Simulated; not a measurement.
# Mg2P2O8, a composed functional: a self-consistent calculation at fixed positions

Program: an electronic-structure code (development build), plane waves with its own PAW datasets. The cell is disordered. It was generated, and needn't be a real material.

## Input

Lengths are in Å, energies in eV and positions fractional. Keys for the starting density, mixing and convergence are left out.

```yaml
crystal:
  lattice:
    - [4.795919, -0.023205, -0.036828]
    - [-0.055164, 4.920623, -0.590972]
    - [-0.217147, 0.106287, 6.198746]
  atoms:
    - { symbol: Mg, position: [0.677537, 0.484767, 0.030917] }
    - { symbol: Mg, position: [0.328865, 0.312483, 0.492077] }
    - { symbol: P, position: [0.390548, 0.985865, 0.098487] }
    - { symbol: P, position: [0.559087, 0.845267, 0.722361] }
    - { symbol: O, position: [0.872579, 0.989634, 0.047061] }
    - { symbol: O, position: [0.623801, 0.829202, 0.370258] }
    - { symbol: O, position: [0.78201, 0.185172, 0.324834] }
    - { symbol: O, position: [0.903728, 0.564082, 0.403826] }
    - { symbol: O, position: [0.93713, 0.991744, 0.558119] }
    - { symbol: O, position: [0.173683, 0.355484, 0.004368] }
    - { symbol: O, position: [0.105178, 0.845662, 0.810997] }
    - { symbol: O, position: [0.819239, 0.362244, 0.648274] }
kpoints:
  mp_grid: { grid: [4, 4, 3], shift: [0.5, 0.5, 0.5] }
magnetization:
  spin_polarized: false
scf:
  occupations: { method: gaussian, width: 0.1395 }
  lower_state_search: "off"
hamiltonian:
  pseudopotentials: { kind: paw }
  xc: { exchange: { b88: 0.62, rpw86: 0.38 }, correlation: lda }
basis:
  ecutwfc: 420
```

## Result

- Free energy: -10038.0375 eV per cell, -836.5031 eV per atom (its zero depends on the PAW datasets)
- Energy extrapolated to zero smearing: -10038.0050 eV per cell
- Valence electrons: 78
- k-points at the start of the run: 24
- Spin: not polarised

Electrons near each atom are the smooth valence density's integral over a sphere (radii in Å: Mg 1.40, P 1.39, O 0.95). The spheres may overlap, only waves up to 11 Å⁻¹ are summed, and the values aren't ionic charges.

| Atom | Electrons |
|---|---|
| Mg 1 | 8.64 |
| Mg 2 | 8.53 |
| P 3 | 4.13 |
| P 4 | 4.09 |
| O 5 | 5.37 |
| O 6 | 5.44 |
| O 7 | 5.37 |
| O 8 | 5.34 |
| O 9 | 5.33 |
| O 10 | 5.42 |
| O 11 | 5.37 |
| O 12 | 5.35 |

Long-wave Fourier components of the smooth valence density, as its integral over the cell times exp(-iG·r), in electrons:

| h k l | d, Å | Re | Im |
|---|---|---|---|
| 0 0 1 | 6.165 | -3.99 | -2.86 |
| 0 1 0 | 4.930 | 0.12 | -6.90 |
| 1 0 0 | 4.791 | 6.25 | 13.7 |
| 0 1 -1 | 4.058 | 1.59 | 2.43 |
| 1 0 -1 | 3.867 | -7.62 | -6.31 |
| 1 0 1 | 3.704 | 6.42 | 3.43 |
| 0 1 1 | 3.671 | -4.52 | 4.55 |
| 1 -1 0 | 3.470 | 7.54 | -0.41 |
| 1 1 0 | 3.403 | 0.37 | -1.02 |
| 1 1 -1 | 3.117 | 5.73 | -12.5 |
| 0 0 2 | 3.083 | 18.1 | 1.16 |
| 1 -1 1 | 3.077 | 5.96 | -2.97 |
| 1 -1 -1 | 2.973 | -4.40 | -2.88 |
| 1 1 1 | 2.858 | 7.78 | 0.73 |

This state isn't known to be the ground state.
